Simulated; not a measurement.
# Mn2Bi2, PBE0: a self-consistent calculation at fixed positions

Program: an electronic-structure code (development build), plane waves with its own PAW datasets. The cell is a known structure type with other elements put in, at an estimated volume. It was generated, and needn't be a real material.

## Input

Lengths are in Å, energies in eV and positions fractional. Keys for the starting density, mixing and convergence are left out.

```yaml
crystal:
  lattice:
    - [1.89701858, 3.28572945, 0.0]
    - [-1.89701858, 3.28572945, 0.0]
    - [0.0, 0.0, 6.05104898]
  atoms:
    - { symbol: Mn, position: [0.33333, 0.33334, 0.0], spin: 4.5 }
    - { symbol: Mn, position: [0.66666, 0.66667, 0.5], spin: -4.5 }
    - { symbol: Bi, position: [0.33333, 0.33334, 0.385] }
    - { symbol: Bi, position: [0.66666, 0.66667, 0.885] }
kpoints:
  mp_grid: { grid: [6, 6, 3], shift: [0, 0, 0] }
magnetization:
  spin_polarized: true
scf:
  occupations: { method: fermi_dirac }
hamiltonian:
  pseudopotentials: { kind: paw }
  xc: pbe0
basis:
  ecutwfc: 420
```

## Result

- Free energy: -32581.9111 eV per cell, -8145.4778 eV per atom (its zero depends on the PAW datasets)
- Energy extrapolated to zero smearing: -32581.9058 eV per cell
- Valence electrons: 60
- k-points at the start of the run: 17
- Spin: collinear
- Total spin moment of the cell: about -7.8 μB

Electrons near each atom are the smooth valence density's integral over a sphere (radii in Å: Mn 1.40, Bi 1.40). The spheres may overlap, only waves up to 11 Å⁻¹ are summed, and the values aren't ionic charges. The spin moments are the program's own, from other spheres that don't overlap.

| Atom | Electrons | Spin moment, μB |
|---|---|---|
| Mn 1 | 15.30 | -3.58 |
| Mn 2 | 15.30 | -3.58 |
| Bi 3 | 13.67 | 0.04 |
| Bi 4 | 13.67 | 0.04 |

Long-wave Fourier components of the smooth valence density, as the integral over the cell of the density times exp(-iG·r), in electrons:

| h k l | d, Å | Re | Im |
|---|---|---|---|
| 0 1 0 | 3.286 | -19.6 | 0.00 |
| 1 0 0 | 3.286 | -19.6 | 0.00 |
| 1 1 0 | 3.286 | -19.6 | 0.00 |
| 0 0 2 | 3.026 | 22.9 | 15.9 |
| 0 1 1 | 2.888 | -8.69 | -7.71 |
| 0 1 -1 | 2.888 | 8.69 | -7.71 |
| 1 0 1 | 2.888 | -8.69 | -7.71 |
| 1 0 -1 | 2.888 | 8.69 | -7.71 |
| 1 1 1 | 2.888 | 8.69 | 7.71 |
| 1 1 -1 | 2.888 | -8.69 | 7.71 |
| 0 1 2 | 2.226 | -9.02 | -5.21 |
| 0 1 -2 | 2.226 | -9.02 | 5.21 |
| 1 0 2 | 2.226 | -9.02 | -5.21 |
| 1 0 -2 | 2.226 | -9.02 | 5.21 |

This state isn't known to be the ground state.
